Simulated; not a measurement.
# N2CaC, a composed functional: a self-consistent calculation at fixed positions

Program: an electronic-structure code (development build), plane waves with its own PAW datasets. The cell is a known structure type with other elements put in, at an estimated volume, with no exact symmetry. It was generated, and needn't be a real material.

## Input

Lengths are in Å, energies in eV and positions fractional. Keys for the starting density, mixing and convergence are left out.

```yaml
crystal:
  lattice:
    - [1.30107792, -3.67542016, 0.00032635]
    - [-0.05970387, 2.05871536, -3.18830734]
    - [4.00386066, 3.57457668, 0.03959589]
  atoms:
    - { symbol: "N", position: [0.433982, 0.58223, 0.27161] }
    - { symbol: "N", position: [0.583779, 0.425767, 0.73281] }
    - { symbol: Ca, position: [0.987736, 0.98886, 0.006268] }
    - { symbol: C, position: [0.492306, 0.493111, 0.494288] }
kpoints:
  mp_grid: { grid: [6, 6, 4], shift: [0.0, 0.0, 0.0] }
magnetization:
  spin_polarized: false
scf:
  occupations: { method: fermi_dirac }
  lower_state_search: "off"
hamiltonian:
  pseudopotentials: { kind: paw }
  xc: { exchange: b88, correlation: lyp }
basis:
  ecutwfc: 420
```

## Result

- Free energy: -2847.7970 eV per cell, -711.9493 eV per atom (its zero depends on the PAW datasets)
- Energy extrapolated to zero smearing: -2847.7970 eV per cell
- Valence electrons: 24
- k-points at the start of the run: 76
- Spin: not polarised

Electrons near each atom are the smooth valence density's integral over a sphere (radii in Å: N 1.02, Ca 1.40, C 1.06). The spheres may overlap, only waves up to 11 Å⁻¹ are summed, and the values aren't ionic charges.

| Atom | Electrons |
|---|---|
| N 1 | 5.68 |
| N 2 | 5.50 |
| Ca 3 | 8.40 |
| C 4 | 6.05 |

Long-wave Fourier components of the smooth valence density, as the integral over the cell of the density times exp(-iG·r), in electrons:

| h k l | d, Å | Re | Im |
|---|---|---|---|
| 0 0 1 | 4.880 | 3.51 | -0.34 |
| 1 -1 -1 | 3.263 | -3.07 | 0.47 |
| 1 0 0 | 3.232 | -3.09 | 0.72 |
| 0 1 0 | 3.193 | -3.00 | 0.49 |
| 1 0 -1 | 3.072 | 11.9 | 0.50 |
| 1 -1 0 | 3.048 | 12.0 | -0.06 |
| 0 1 1 | 2.934 | 11.6 | 0.19 |
| 0 1 -1 | 2.470 | 4.26 | 0.52 |
| 1 -1 -2 | 2.468 | 4.27 | 0.27 |
| 0 0 2 | 2.440 | 0.63 | -0.07 |
| 1 0 1 | 2.429 | 4.30 | 0.48 |
| 1 0 -2 | 2.235 | 6.63 | 0.63 |
| 1 -1 1 | 2.207 | 6.51 | -0.42 |
| 0 1 2 | 2.141 | 6.22 | -0.43 |

This state isn't known to be the ground state.
